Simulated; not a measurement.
# Rh8Er4, PBE: a self-consistent calculation at fixed positions

Program: an electronic-structure code (development build), plane waves with its own PAW datasets. The cell is a known structure type with other elements put in, at an estimated volume. It was generated, and needn't be a real material.

## Input

Lengths are in Å, energies in eV and positions fractional. Keys for the starting density, mixing and convergence are left out.

```yaml
crystal:
  lattice:
    - [0.0, 7.3090886, 7.3090886]
    - [3.6545443, 0.0, 3.6545443]
    - [3.6545443, 3.6545443, 0.0]
  atoms:
    - { symbol: Rh, position: [0.3125, 0.625, 0.625] }
    - { symbol: Rh, position: [0.8125, 0.625, 0.625] }
    - { symbol: Rh, position: [0.0625, 0.625, 0.625] }
    - { symbol: Rh, position: [0.5625, 0.625, 0.625] }
    - { symbol: Rh, position: [0.3125, 0.625, 0.125] }
    - { symbol: Rh, position: [0.8125, 0.625, 0.125] }
    - { symbol: Rh, position: [0.3125, 0.125, 0.625] }
    - { symbol: Rh, position: [0.8125, 0.125, 0.625] }
    - { symbol: Er, position: [0.0, 0.0, 0.0] }
    - { symbol: Er, position: [0.5, 0.0, 0.0] }
    - { symbol: Er, position: [0.125, 0.25, 0.25] }
    - { symbol: Er, position: [0.625, 0.25, 0.25] }
kpoints:
  mp_grid: { grid: [2, 4, 4], shift: [0.0, 0.0, 0.0] }
magnetization:
  spin_polarized: true
scf:
  occupations: { method: cold, width: 0.1139 }
hamiltonian:
  pseudopotentials: { kind: paw }
  xc: pbe
basis:
  ecutwfc: 420
```

## Result

- Free energy: -99578.5959 eV per cell, -8298.2163 eV per atom (its zero depends on the PAW datasets)
- Energy extrapolated to zero smearing: -99578.5901 eV per cell
- Valence electrons: 224
- k-points at the start of the run: 20 (the crystal's symmetry wasn't imposed)
- Spin: collinear

Electrons near each atom are the smooth valence density's integral over a sphere (radii in Å: Rh 1.40, Er 1.40). The spheres may overlap, only waves up to 11 Å⁻¹ are summed, and the values aren't ionic charges. The spin moments are the program's own, from other spheres that don't overlap.

| Atom | Electrons | Spin moment, μB |
|---|---|---|
| Rh 1 | 16.58 | 0.04 |
| Rh 2 | 16.58 | 0.04 |
| Rh 3 | 16.58 | 0.04 |
| Rh 4 | 16.58 | 0.04 |
| Rh 5 | 16.58 | 0.03 |
| Rh 6 | 16.58 | 0.03 |
| Rh 7 | 16.58 | 0.03 |
| Rh 8 | 16.58 | 0.03 |
| Er 9 | 20.11 | 2.71 |
| Er 10 | 20.11 | 2.71 |
| Er 11 | 20.11 | 2.71 |
| Er 12 | 20.11 | 2.71 |

Long-wave Fourier components of the smooth valence density, as its integral over the cell times exp(-iG·r), in electrons:

| h k l | d, Å | Re | Im |
|---|---|---|---|
| 0 0 1 | 4.220 | -3.02 | 3.03 |
| 0 1 0 | 4.220 | -3.03 | 3.02 |
| 2 0 0 | 4.220 | -3.03 | 3.03 |
| 2 1 1 | 4.220 | -3.02 | -3.02 |
| 0 1 -1 | 2.584 | 51.6 | 0.00 |
| 2 0 -1 | 2.584 | 51.6 | 0.00 |
| 2 1 2 | 2.584 | 51.6 | 0.00 |
| 2 2 1 | 2.584 | 51.6 | 0.00 |
| 2 -1 0 | 2.584 | 51.6 | 0.00 |
| 4 1 1 | 2.584 | 51.6 | 0.00 |
| 0 1 2 | 2.204 | 44.3 | 44.3 |
| 0 2 1 | 2.204 | 44.3 | 44.3 |
| 2 0 2 | 2.204 | 44.3 | 44.3 |
| 2 1 -1 | 2.204 | 44.3 | -44.3 |

This state isn't known to be the ground state. An open f shell has many self-consistent states, and a run often ends in a higher one.
